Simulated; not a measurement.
# Fe12Pd4, RPBE +U: a self-consistent calculation at fixed positions

Program: an electronic-structure code (development build), plane waves with its own PAW datasets. The cell is a slab in vacuum. It was generated, and needn't be a real material.

## Input

Lengths are in Å, energies in eV and positions fractional. Keys for the starting density, mixing and convergence are left out.

```yaml
crystal:
  lattice:
    - [5.390131, 0.0, 0.0]
    - [-2.750272, -4.684748, 0.0]
    - [0.0, 0.0, 23.98023175]
  atoms:
    - { symbol: Fe, position: [0.654767, 0.834516, 0.3606629] }
    - { symbol: Fe, position: [0.027769, 0.510095, 0.45642361] }
    - { symbol: Fe, position: [0.343381, 0.185443, 0.54045398] }
    - { symbol: Fe, position: [0.666411, 0.858407, 0.63452068] }
    - { symbol: Fe, position: [0.157684, 0.301522, 0.35650441] }
    - { symbol: Fe, position: [0.513966, 0.988261, 0.45402503] }
    - { symbol: Fe, position: [0.827817, 0.681095, 0.54765378] }
    - { symbol: Fe, position: [0.175375, 0.327601, 0.62635679] }
    - { symbol: Fe, position: [0.688644, 0.383571, 0.35995326] }
    - { symbol: Fe, position: [0.010862, 0.027001, 0.44967494] }
    - { symbol: Fe, position: [0.373862, 0.65257, 0.53985079] }
    - { symbol: Fe, position: [0.666984, 0.345169, 0.64554137] }
    - { symbol: Pd, position: [0.171543, 0.856399, 0.35445863] }
    - { symbol: Pd, position: [0.531202, 0.517567, 0.45988867] }
    - { symbol: Pd, position: [0.831014, 0.121316, 0.54102169] }
    - { symbol: Pd, position: [0.144256, 0.808567, 0.63593996] }
kpoints:
  mp_grid: { grid: [4, 4, 1], shift: [0.5, 0.5, 0.0] }
magnetization:
  spin_polarized: false
scf:
  occupations: { method: fermi_dirac }
  lower_state_search: "off"
hamiltonian:
  pseudopotentials: { kind: paw }
  xc: rpbe
  hubbard:
    projectors: all-electron-ortho-atomic
    sites: [{ species: Fe, l: d, u: 5.55, j: 0.88 }]
efield:
  axis: 3
  dipole_correction: true
basis:
  ecutwfc: 420
```

## Result

- Free energy: -81681.4074 eV per cell, -5105.0880 eV per atom (its zero depends on the PAW datasets)
- Energy extrapolated to zero smearing: -81681.1893 eV per cell
- Valence electrons: 264
- k-points at the start of the run: 8
- Spin: not polarised

Electrons near each atom are the smooth valence density's integral over a sphere (radii in Å: Fe 1.40, Pd 1.40). The spheres may overlap, only waves up to 11 Å⁻¹ are summed, and the values aren't ionic charges.

| Atom | Electrons |
|---|---|
| Fe 1 | 15.35 |
| Fe 2 | 15.44 |
| Fe 3 | 15.62 |
| Fe 4 | 15.39 |
| Fe 5 | 15.33 |
| Fe 6 | 15.57 |
| Fe 7 | 15.72 |
| Fe 8 | 15.42 |
| Fe 9 | 15.27 |
| Fe 10 | 15.58 |
| Fe 11 | 15.91 |
| Fe 12 | 15.21 |
| Pd 13 | 17.30 |
| Pd 14 | 17.55 |
| Pd 15 | 17.56 |
| Pd 16 | 17.29 |

Eigenvalues of the Hubbard occupation matrices (for one spin):

- Fe 1 3d: 0.13 0.40 0.93 0.97 0.98
- Fe 2 3d: 0.26 0.31 0.94 0.96 0.96
- Fe 3 3d: 0.28 0.31 0.94 0.94 0.96
- Fe 4 3d: 0.15 0.36 0.94 0.96 0.98
- Fe 5 3d: 0.13 0.35 0.94 0.98 0.98
- Fe 6 3d: 0.27 0.34 0.92 0.95 0.96
- Fe 7 3d: 0.27 0.33 0.94 0.94 0.96
- Fe 8 3d: 0.16 0.37 0.94 0.95 0.98
- Fe 9 3d: 0.11 0.37 0.94 0.98 0.98
- Fe 10 3d: 0.29 0.31 0.94 0.94 0.96
- Fe 11 3d: 0.32 0.38 0.91 0.93 0.94
- Fe 12 3d: 0.09 0.37 0.95 0.98 0.98

Long-wave Fourier components of the smooth valence density, as the integral over the cell of the density times exp(-iG·r), in electrons:

| h k l | d, Å | Re | Im |
|---|---|---|---|
| 0 0 1 | 23.980 | -210 | -2.83 |
| 0 0 2 | 11.990 | 87.5 | 1.07 |
| 0 0 3 | 7.993 | 22.4 | 4.40 |
| 0 0 4 | 5.995 | -56.3 | -7.73 |
| 0 0 5 | 4.796 | 15.6 | 4.17 |
| 1 -1 0 | 4.696 | 13.9 | 4.89 |
| 0 1 0 | 4.685 | 2.80 | 4.60 |
| 1 0 0 | 4.648 | -1.19 | 3.83 |
| 1 -1 1 | 4.608 | -13.7 | -9.37 |
| 1 -1 -1 | 4.608 | -12.2 | -5.93 |
| 0 1 1 | 4.598 | -2.08 | -5.25 |
| 0 1 -1 | 4.598 | -1.73 | -1.71 |
| 1 0 1 | 4.563 | -0.71 | -5.00 |
| 1 0 -1 | 4.563 | 5.40 | -1.82 |

A later search on this cell and these settings reached a state 1.0 meV per atom lower, so the state above isn't the ground state. Spin polarisation was switched off, and a magnetic state may lie much lower.
